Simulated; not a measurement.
# Cl6Ga2, a composed functional: a self-consistent calculation at fixed positions

Program: an electronic-structure code (development build), plane waves with its own PAW datasets. The cell is disordered. It was generated, and needn't be a real material.

## Input

Lengths are in Å, energies in eV and positions fractional. Keys for the starting density, mixing and convergence are left out.

```yaml
crystal:
  lattice:
    - [6.739331, 0.365194, 0.024234]
    - [-0.681252, 5.997679, -0.391232]
    - [-0.563755, -0.078485, 6.187154]
  atoms:
    - { symbol: Cl, position: [0.089896, 0.990904, 0.561592] }
    - { symbol: Cl, position: [0.145985, 0.535428, 0.326096] }
    - { symbol: Cl, position: [0.873552, 0.128975, 0.132855] }
    - { symbol: Cl, position: [0.955854, 0.437304, 0.762292] }
    - { symbol: Cl, position: [0.45063, 0.076781, 0.293343] }
    - { symbol: Cl, position: [0.407168, 0.367137, 0.721943] }
    - { symbol: Ga, position: [0.605896, 0.579897, 0.19616] }
    - { symbol: Ga, position: [0.654518, 0.841195, 0.708642] }
kpoints:
  mp_grid: { grid: [3, 3, 3], shift: [0.5, 0.5, 0.5] }
magnetization:
  spin_polarized: false
scf:
  occupations: { method: fermi_dirac }
  lower_state_search: "off"
hamiltonian:
  pseudopotentials: { kind: paw }
  xc: { exchange: r2scan, correlation: pbe }
basis:
  ecutwfc: 500
```

## Result

- Free energy: -14078.1455 eV per cell, -1759.7682 eV per atom (its zero depends on the PAW datasets)
- Energy extrapolated to zero smearing: -14077.9152 eV per cell
- Valence electrons: 68
- k-points at the start of the run: 14
- Spin: not polarised

Electrons near each atom are the smooth valence density's integral over a sphere (radii in Å: Cl 1.28, Ga 1.40). The spheres may overlap, only waves up to 11 Å⁻¹ are summed, and the values aren't ionic charges.

| Atom | Electrons |
|---|---|
| Cl 1 | 5.92 |
| Cl 2 | 5.94 |
| Cl 3 | 5.95 |
| Cl 4 | 5.95 |
| Cl 5 | 6.00 |
| Cl 6 | 6.00 |
| Ga 7 | 11.31 |
| Ga 8 | 11.30 |

Long-wave Fourier components of the smooth valence density, as its integral over the cell times exp(-iG·r), in electrons:

| h k l | d, Å | Re | Im |
|---|---|---|---|
| 1 0 0 | 6.709 | -7.60 | 9.40 |
| 0 0 1 | 6.173 | -5.55 | -1.13 |
| 0 1 0 | 6.023 | -3.80 | 2.96 |
| 1 0 -1 | 4.766 | 0.52 | 4.27 |
| 1 -1 0 | 4.635 | 10.8 | 9.08 |
| 0 1 -1 | 4.476 | -3.34 | -8.09 |
| 1 0 1 | 4.348 | -3.95 | 11.2 |
| 1 1 0 | 4.343 | -7.08 | -5.02 |
| 0 1 1 | 4.163 | -7.54 | 2.88 |
| 1 1 -1 | 3.755 | 9.69 | 7.86 |
| 1 -1 -1 | 3.720 | 6.11 | 0.27 |
| 1 -1 1 | 3.692 | -5.77 | 4.05 |
| 1 1 1 | 3.379 | -0.25 | -15.2 |
| 2 0 0 | 3.354 | 7.63 | -13.3 |

This state isn't known to be the ground state.
